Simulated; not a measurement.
# La4CuLiO8, r2SCAN: a self-consistent calculation at fixed positions

Program: an electronic-structure code (development build), plane waves with its own PAW datasets. The cell matches entry 1000268 of the Crystallography Open Database, at 1.043 times its volume per atom.

## Input

Lengths are in Å, energies in eV and positions fractional. Keys for the starting density, mixing and convergence are left out.

```yaml
crystal:
  lattice:
    - [-5.326475, 0.0, 0.0]
    - [0.0, -5.325765, 0.0]
    - [0.0, 2.662883, 6.670595]
  atoms:
    - { symbol: La, position: [0.0, 0.3622, 0.7244] }
    - { symbol: La, position: [0.0, 0.6378, 0.2756] }
    - { symbol: La, position: [0.5, 0.8622, 0.7244] }
    - { symbol: La, position: [0.5, 0.1378, 0.2756] }
    - { symbol: Cu, position: [0.0, 0.0, 0.0] }
    - { symbol: Li, position: [0.5, 0.5, 0.0] }
    - { symbol: O, position: [0.752, 0.767, 0.0] }
    - { symbol: O, position: [0.248, 0.233, 0.0] }
    - { symbol: O, position: [0.752, 0.233, 0.0] }
    - { symbol: O, position: [0.248, 0.767, 0.0] }
    - { symbol: O, position: [0.0, 0.1808, 0.3616] }
    - { symbol: O, position: [0.0, 0.8192, 0.6384] }
    - { symbol: O, position: [0.5, 0.6808, 0.3616] }
    - { symbol: O, position: [0.5, 0.3192, 0.6384] }
kpoints:
  mp_grid: { grid: [4, 4, 3], shift: [0.5, 0.0, 0.0] }
magnetization:
  spin_polarized: false
scf:
  occupations: { method: gaussian, width: 0.1012 }
  lower_state_search: "off"
hamiltonian:
  pseudopotentials: { kind: paw }
  xc: r2scan
basis:
  ecutwfc: 500
```

## Result

- Free energy: -36465.1327 eV per cell, -2604.6523 eV per atom (its zero depends on the PAW datasets)
- Energy extrapolated to zero smearing: -36465.1327 eV per cell
- Valence electrons: 114
- k-points at the start of the run: 14
- Spin: not polarised

Electrons near each atom are the smooth valence density's integral over a sphere (radii in Å: La 1.40, Cu 1.40, Li 1.40, O 0.95). The spheres may overlap, only waves up to 11 Å⁻¹ are summed, and the values aren't ionic charges.

| Atom | Electrons |
|---|---|
| La 1 | 8.14 |
| La 2 | 8.14 |
| La 3 | 8.15 |
| La 4 | 8.15 |
| Cu 5 | 20.23 |
| Li 6 | 3.82 |
| O 7 | 5.74 |
| O 8 | 5.74 |
| O 9 | 5.74 |
| O 10 | 5.74 |
| O 11 | 5.65 |
| O 12 | 5.65 |
| O 13 | 5.64 |
| O 14 | 5.64 |

Long-wave Fourier components of the smooth valence density, as the integral over the cell of the density times exp(-iG·r), in electrons:

| h k l | d, Å | Re | Im |
|---|---|---|---|
| 0 0 1 | 6.671 | 22.9 | 0.00 |
| 1 0 0 | 5.327 | 14.9 | 0.00 |
| 0 1 0 | 4.946 | 16.8 | 0.00 |
| 0 1 -1 | 4.946 | 16.8 | 0.00 |
| 1 0 1 | 4.162 | 14.2 | 0.00 |
| 1 0 -1 | 4.162 | 14.2 | 0.00 |
| 1 1 0 | 3.624 | 12.4 | 0.00 |
| 1 1 -1 | 3.624 | 12.4 | 0.00 |
| 1 -1 0 | 3.624 | 12.4 | 0.00 |
| 1 -1 1 | 3.624 | 12.4 | 0.00 |
| 0 1 1 | 3.413 | 15.2 | 0.00 |
| 0 1 -2 | 3.413 | 15.2 | 0.00 |
| 0 0 2 | 3.335 | 15.2 | 0.00 |
| 1 1 1 | 2.874 | 11.5 | 0.00 |

This state isn't known to be the ground state.
